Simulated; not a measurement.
# NS2Cl6Sb, a composed functional: a self-consistent calculation at fixed positions

Program: an electronic-structure code (development build), plane waves with its own PAW datasets. The cell is strained, with displaced atoms. It was generated, and needn't be a real material.

## Input

Lengths are in Å, energies in eV and positions fractional. Keys for the starting density, mixing and convergence are left out.

```yaml
crystal:
  lattice:
    - [-0.156651, 0.040448, 6.781468]
    - [4.5744, -3.720241, 3.264899]
    - [5.015992, 4.052446, -3.470938]
  atoms:
    - { symbol: "N", position: [0.960821, 0.506028, 0.490026] }
    - { symbol: S, position: [0.182348, 0.291827, 0.68641] }
    - { symbol: S, position: [0.824036, 0.696437, 0.320913] }
    - { symbol: Cl, position: [0.305066, 0.730022, 0.298701] }
    - { symbol: Cl, position: [0.694351, 0.288071, 0.698583] }
    - { symbol: Sb, position: [0.970201, 0.005301, 0.996928] }
    - { symbol: Cl, position: [0.20941, 0.200057, 0.171892] }
    - { symbol: Cl, position: [0.234546, 0.808568, 0.819911] }
    - { symbol: Cl, position: [0.777632, 0.17547, 0.199813] }
    - { symbol: Cl, position: [0.727591, 0.876824, 0.819255] }
kpoints:
  mp_grid: { grid: [2, 2, 2], shift: [0, 0, 0] }
magnetization:
  spin_polarized: false
scf:
  occupations: { method: fermi_dirac }
hamiltonian:
  pseudopotentials: { kind: paw }
  xc: { exchange: pbe, correlation: pbe, exx: { coeff: 0.367 } }
basis:
  ecutwfc: 420
```

## Result

The hybrid ran on the mesh above. Its free energy and density were then corrected to a 4×3×3 mesh, by adding the change that a PBE run showed between the two meshes.

- Free energy: -15164.5458 eV per cell, -1516.4546 eV per atom (its zero depends on the PAW datasets)
- Valence electrons: 74
- k-points at the start of the run: 8
- Spin: not polarised

Electrons near each atom are the smooth valence density's integral over a sphere (radii in Å: N 1.02, S 1.32, Cl 1.28, Sb 1.40). The spheres may overlap, only waves up to 11 Å⁻¹ are summed, and the values aren't ionic charges.

| Atom | Electrons |
|---|---|
| N 1 | 5.35 |
| S 2 | 5.51 |
| S 3 | 6.03 |
| Cl 4 | 6.30 |
| Cl 5 | 6.32 |
| Sb 6 | 13.60 |
| Cl 7 | 6.25 |
| Cl 8 | 6.21 |
| Cl 9 | 6.28 |
| Cl 10 | 6.48 |

Long-wave Fourier components of the smooth valence density, as its integral over the cell times exp(-iG·r), in electrons:

| h k l | d, Å | Re | Im |
|---|---|---|---|
| 0 0 1 | 6.267 | 10.4 | -0.05 |
| 0 1 0 | 5.843 | 13.9 | -1.63 |
| 1 0 -1 | 5.651 | 10.6 | 2.63 |
| 1 1 0 | 5.415 | 11.9 | 0.66 |
| 1 0 0 | 5.151 | 17.9 | 2.98 |
| 1 1 -1 | 5.079 | 19.3 | 2.24 |
| 0 1 1 | 4.782 | 21.2 | 0.76 |
| 0 1 -1 | 3.899 | 18.8 | -1.99 |
| 1 0 -2 | 3.631 | 13.3 | 2.41 |
| 1 1 1 | 3.527 | 10.2 | 2.71 |
| 1 -1 -1 | 3.482 | 12.7 | 5.52 |
| 2 1 -1 | 3.388 | 10.0 | 2.76 |
| 1 2 0 | 3.350 | 11.7 | 4.28 |
| 1 1 -2 | 3.256 | 3.27 | -0.07 |

This state isn't known to be the ground state.
